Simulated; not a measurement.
# As4Nd2Ni4, PBE: a self-consistent calculation at fixed positions

Program: an electronic-structure code (development build), plane waves with its own PAW datasets. The cell matches entry 1540174 of the Crystallography Open Database, at 1.037 times its volume per atom.

## Input

Lengths are in Å, energies in eV and positions fractional. Keys for the starting density, mixing and convergence are left out.

```yaml
crystal:
  lattice:
    - [4.096462, 0.0, 0.0]
    - [0.0, 4.096462, 0.0]
    - [0.0, 0.0, 9.980507]
  atoms:
    - { symbol: As, position: [0.75, 0.25, 0.5] }
    - { symbol: As, position: [0.25, 0.75, 0.5] }
    - { symbol: As, position: [0.25, 0.25, 0.8764] }
    - { symbol: As, position: [0.75, 0.75, 0.1236] }
    - { symbol: Nd, position: [0.25, 0.25, 0.2423] }
    - { symbol: Nd, position: [0.75, 0.75, 0.7577] }
    - { symbol: Ni, position: [0.75, 0.25, 0.0] }
    - { symbol: Ni, position: [0.25, 0.75, 0.0] }
    - { symbol: Ni, position: [0.25, 0.25, 0.6261] }
    - { symbol: Ni, position: [0.75, 0.75, 0.3739] }
kpoints:
  mp_grid: { grid: [5, 5, 2], shift: [0.5, 0.5, 0.0] }
magnetization:
  spin_polarized: false
scf:
  occupations: { method: fermi_dirac }
  lower_state_search: "off"
hamiltonian:
  pseudopotentials: { kind: paw }
  xc: pbe
basis:
  ecutwfc: 420
```

## Result

- Free energy: -57450.3956 eV per cell, -5745.0396 eV per atom (its zero depends on the PAW datasets)
- Energy extrapolated to zero smearing: -57449.7471 eV per cell
- Valence electrons: 160
- k-points at the start of the run: 12
- Spin: not polarised

Electrons near each atom are the smooth valence density's integral over a sphere (radii in Å: As 1.40, Nd 1.40, Ni 1.38). The spheres may overlap, only waves up to 11 Å⁻¹ are summed, and the values aren't ionic charges.

| Atom | Electrons |
|---|---|
| As 1 | 14.31 |
| As 2 | 14.31 |
| As 3 | 14.39 |
| As 4 | 14.39 |
| Nd 5 | 11.60 |
| Nd 6 | 11.60 |
| Ni 7 | 17.89 |
| Ni 8 | 17.89 |
| Ni 9 | 17.98 |
| Ni 10 | 17.98 |

Long-wave Fourier components of the smooth valence density, as its integral over the cell times exp(-iG·r), in electrons:

| h k l | d, Å | Re | Im |
|---|---|---|---|
| 0 0 1 | 9.980 | 3.47 | 0.00 |
| 0 0 2 | 4.990 | 37.2 | 0.00 |
| 0 1 1 | 3.790 | 20.7 | 0.00 |
| 0 1 -1 | 3.790 | -20.7 | 0.00 |
| 1 0 1 | 3.790 | 20.7 | 0.00 |
| 1 0 -1 | 3.790 | -20.7 | 0.00 |
| 0 0 3 | 3.327 | 10.8 | 0.00 |
| 0 1 2 | 3.166 | -8.56 | 0.00 |
| 0 1 -2 | 3.166 | 8.56 | 0.00 |
| 1 0 2 | 3.166 | -8.56 | 0.00 |
| 1 0 -2 | 3.166 | 8.56 | 0.00 |
| 1 1 0 | 2.897 | -12.4 | 0.00 |
| 1 -1 0 | 2.897 | 12.4 | 0.00 |
| 1 1 1 | 2.782 | 11.4 | 0.00 |

This state isn't known to be the ground state.
